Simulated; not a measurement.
# F2Au3K3, a composed functional: a self-consistent calculation at fixed positions

Program: an electronic-structure code (development build), plane waves with its own PAW datasets. The cell is a known structure type with other elements put in, then strained and with its atoms displaced. It was generated, and needn't be a real material.

## Input

Lengths are in Å, energies in eV and positions fractional. Keys for the starting density, mixing and convergence are left out.

```yaml
crystal:
  lattice:
    - [2.924297, 4.812322, -0.071383]
    - [-3.040374, 4.879339, -0.117236]
    - [0.091947, -3.357031, 6.760189]
  atoms:
    - { symbol: F, position: [0.710692, 0.75212, 0.223687] }
    - { symbol: F, position: [0.282271, 0.240982, 0.769675] }
    - { symbol: Au, position: [0.527152, 0.522757, 0.998353] }
    - { symbol: Au, position: [0.028542, 0.488496, 0.995735] }
    - { symbol: Au, position: [0.511025, 0.992453, 0.003964] }
    - { symbol: K, position: [0.470399, 0.499332, 0.494044] }
    - { symbol: K, position: [0.113551, 0.056829, 0.275329] }
    - { symbol: K, position: [0.933135, 0.912542, 0.750167] }
kpoints:
  mp_grid: { grid: [4, 4, 3], shift: [0.5, 0.5, 0.0] }
magnetization:
  spin_polarized: false
scf:
  occupations: { method: fermi_dirac, width: 0.0136 }
  lower_state_search: "off"
hamiltonian:
  pseudopotentials: { kind: paw }
  xc: { exchange: rpw86, correlation: pbe }
basis:
  ecutwfc: 420
```

## Result

- Free energy: -45982.2775 eV per cell, -5747.7847 eV per atom (its zero depends on the PAW datasets)
- Energy extrapolated to zero smearing: -45982.2759 eV per cell
- Valence electrons: 98
- k-points at the start of the run: 24
- Spin: not polarised

Electrons near each atom are the smooth valence density's integral over a sphere (radii in Å: F 0.96, Au 1.40, K 1.40). The spheres may overlap, only waves up to 11 Å⁻¹ are summed, and the values aren't ionic charges.

| Atom | Electrons |
|---|---|
| F 1 | 6.75 |
| F 2 | 6.66 |
| Au 3 | 18.00 |
| Au 4 | 17.83 |
| Au 5 | 17.85 |
| K 6 | 7.82 |
| K 7 | 7.85 |
| K 8 | 7.86 |

Long-wave Fourier components of the smooth valence density, as its integral over the cell times exp(-iG·r), in electrons:

| h k l | d, Å | Re | Im |
|---|---|---|---|
| 0 0 1 | 6.693 | 44.6 | 0.10 |
| 0 1 0 | 4.931 | -9.58 | 2.98 |
| 1 0 0 | 4.868 | -13.7 | -2.13 |
| 1 1 -1 | 4.749 | -11.4 | -3.57 |
| 0 1 -1 | 4.631 | -16.2 | 3.37 |
| 1 0 -1 | 4.508 | -15.1 | 0.90 |
| 1 1 0 | 4.298 | -14.8 | -2.24 |
| 1 1 -2 | 3.553 | -4.03 | -2.79 |
| 1 0 1 | 3.539 | -3.37 | 4.58 |
| 0 1 1 | 3.530 | -1.56 | 1.41 |
| 0 0 2 | 3.346 | 21.7 | 1.99 |
| 0 1 -2 | 3.214 | -30.7 | 0.86 |
| 1 0 -2 | 3.148 | -27.5 | -0.90 |
| 1 1 1 | 3.035 | -29.5 | -2.19 |

This state isn't known to be the ground state.
